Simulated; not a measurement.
# Eu3Sb2O8, a composed functional: a self-consistent calculation at fixed positions

Program: an electronic-structure code (development build), plane waves with its own PAW datasets. The cell is a known structure type with other elements put in, at an estimated volume. It was generated, and needn't be a real material.

## Input

Lengths are in Å, energies in eV and positions fractional. Keys for the starting density, mixing and convergence are left out.

```yaml
crystal:
  lattice:
    - [5.680201, 0.0, 0.0]
    - [-2.840101, 4.9192, 0.0]
    - [-2.840101, 1.639733, 6.737682]
  atoms:
    - { symbol: Eu, position: [0.0, 0.0, 0.0] }
    - { symbol: Eu, position: [0.20359, 0.79641, 0.61077] }
    - { symbol: Eu, position: [0.79641, 0.20359, 0.38923] }
    - { symbol: Sb, position: [0.40508, 0.59492, 0.21524] }
    - { symbol: Sb, position: [0.59492, 0.40508, 0.78476] }
    - { symbol: O, position: [0.32372, 0.67628, 0.97116] }
    - { symbol: O, position: [0.67628, 0.32372, 0.02884] }
    - { symbol: O, position: [0.27321, 0.24792, 0.2985] }
    - { symbol: O, position: [0.75208, 0.72679, 0.2985] }
    - { symbol: O, position: [0.27321, 0.72679, 0.2985] }
    - { symbol: O, position: [0.24792, 0.27321, 0.7015] }
    - { symbol: O, position: [0.72679, 0.75208, 0.7015] }
    - { symbol: O, position: [0.72679, 0.27321, 0.7015] }
kpoints:
  mp_grid: { grid: [4, 4, 3], shift: [0.0, 0.0, 0.0] }
magnetization:
  spin_polarized: false
scf:
  occupations: { method: fermi_dirac }
  lower_state_search: standard
hamiltonian:
  pseudopotentials: { kind: paw }
  xc: { exchange: r2scan, correlation: pbe }
basis:
  ecutwfc: 500
```

## Result

- Free energy: -43860.9892 eV per cell, -3373.9222 eV per atom (its zero depends on the PAW datasets)
- Energy extrapolated to zero smearing: -43860.7689 eV per cell
- Valence electrons: 129
- k-points at the start of the run: 26 (the crystal's symmetry wasn't imposed)
- Spin: not polarised

Electrons near each atom are the smooth valence density's integral over a sphere (radii in Å: Eu 1.40, Sb 1.40, O 0.95). The spheres may overlap, only waves up to 11 Å⁻¹ are summed, and the values aren't ionic charges.

| Atom | Electrons |
|---|---|
| Eu 1 | 14.69 |
| Eu 2 | 14.72 |
| Eu 3 | 14.72 |
| Sb 4 | 16.75 |
| Sb 5 | 16.75 |
| O 6 | 6.01 |
| O 7 | 6.01 |
| O 8 | 5.99 |
| O 9 | 5.99 |
| O 10 | 5.99 |
| O 11 | 5.99 |
| O 12 | 5.99 |
| O 13 | 5.99 |

Long-wave Fourier components of the smooth valence density, as its integral over the cell times exp(-iG·r), in electrons:

| h k l | d, Å | Re | Im |
|---|---|---|---|
| 0 0 1 | 6.738 | -1.29 | 0.00 |
| 0 1 0 | 4.780 | -6.42 | 0.00 |
| 1 -1 -1 | 4.780 | -6.42 | 0.00 |
| 1 0 0 | 4.780 | -6.43 | 0.00 |
| 0 1 1 | 4.423 | 4.27 | 0.00 |
| 1 -1 0 | 4.423 | 4.26 | 0.00 |
| 1 0 -1 | 4.423 | 4.27 | 0.00 |
| 0 1 -1 | 3.525 | -5.88 | 0.00 |
| 1 -1 -2 | 3.525 | -5.89 | 0.00 |
| 1 0 1 | 3.525 | -5.88 | 0.00 |
| 0 0 2 | 3.369 | -17.7 | 0.00 |
| 0 1 2 | 3.123 | 37.7 | 0.00 |
| 1 0 -2 | 3.123 | 37.7 | 0.00 |
| 1 -1 1 | 3.123 | 37.7 | 0.00 |

This state isn't known to be the ground state.
